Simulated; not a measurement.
# NaCrS2, a composed functional: a self-consistent calculation at fixed positions

Program: an electronic-structure code (development build), plane waves with its own PAW datasets. The cell is a known structure type with other elements put in, then strained and with its atoms displaced. It was generated, and needn't be a real material.

## Input

Lengths are in Å, energies in eV and positions fractional. Keys for the starting density, mixing and convergence are left out.

```yaml
crystal:
  lattice:
    - [1.790568, 3.119553, 0.027213]
    - [-1.834236, 3.144765, -0.014136]
    - [0.089289, -2.07446, 6.422407]
  atoms:
    - { symbol: Na, position: [0.516951, 0.505968, 0.503467], spin: 0.0 }
    - { symbol: Cr, position: [0.987451, 0.015371, 0.990866], spin: 3.0 }
    - { symbol: S, position: [0.263297, 0.252386, 0.802571], spin: 0.0 }
    - { symbol: S, position: [0.727781, 0.732468, 0.205764], spin: 0.0 }
kpoints:
  mp_grid: { grid: [4, 4, 2], shift: [0, 0, 0] }
magnetization:
  spin_polarized: true
scf:
  occupations: { method: fermi_dirac }
hamiltonian:
  pseudopotentials: { kind: paw }
  xc: { preset: r2scan0, exx: 0.351 }
basis:
  ecutwfc: 500
```

## Result

The hybrid ran on the mesh above. Its free energy and density were then corrected to a 6×6×3 mesh, by adding the change that an r2SCAN run showed between the two meshes.

- Free energy: -6685.1693 eV per cell, -1671.2923 eV per atom (its zero depends on the PAW datasets)
- Valence electrons: 35
- k-points at the start of the run: 20
- Spin: collinear
- Total spin moment of the cell: about 3.0 μB

Electrons near each atom are the smooth valence density's integral over a sphere (radii in Å: Na 1.40, Cr 1.40, S 1.32). The spheres may overlap, only waves up to 11 Å⁻¹ are summed, and the values aren't ionic charges. The spin moments are the program's own, from other spheres that don't overlap.

| Atom | Electrons | Spin moment, μB |
|---|---|---|
| Na 1 | 8.31 | 0.00 |
| Cr 2 | 13.16 | 2.88 |
| S 3 | 5.52 | -0.09 |
| S 4 | 5.43 | -0.11 |

Long-wave Fourier components of the smooth valence density, as the integral over the cell of the density times exp(-iG·r), in electrons:

| h k l | d, Å | Re | Im |
|---|---|---|---|
| 0 0 1 | 6.425 | 7.36 | 0.79 |
| 0 0 2 | 3.213 | 11.5 | 1.06 |
| 0 1 0 | 3.106 | 2.34 | -0.68 |
| 1 1 -1 | 3.089 | 2.00 | 0.06 |
| 1 0 0 | 3.089 | 2.08 | 1.43 |
| 0 1 -1 | 3.015 | 10.6 | -1.95 |
| 1 1 0 | 2.982 | 10.6 | -1.54 |
| 1 0 -1 | 2.947 | 10.6 | -0.65 |
| 1 0 1 | 2.644 | 18.4 | 0.36 |
| 1 1 -2 | 2.621 | 18.2 | -1.29 |
| 0 1 1 | 2.619 | 18.4 | -0.62 |
| 0 1 -2 | 2.464 | -0.03 | -1.92 |
| 1 1 1 | 2.436 | 0.44 | 1.22 |
| 1 0 -2 | 2.398 | 0.33 | -0.02 |

This state isn't known to be the ground state. The atoms' spin moments are those before the correction to the finer mesh. A hybrid can settle in a wrong state on a partly filled d or f shell, so these values are doubtful.
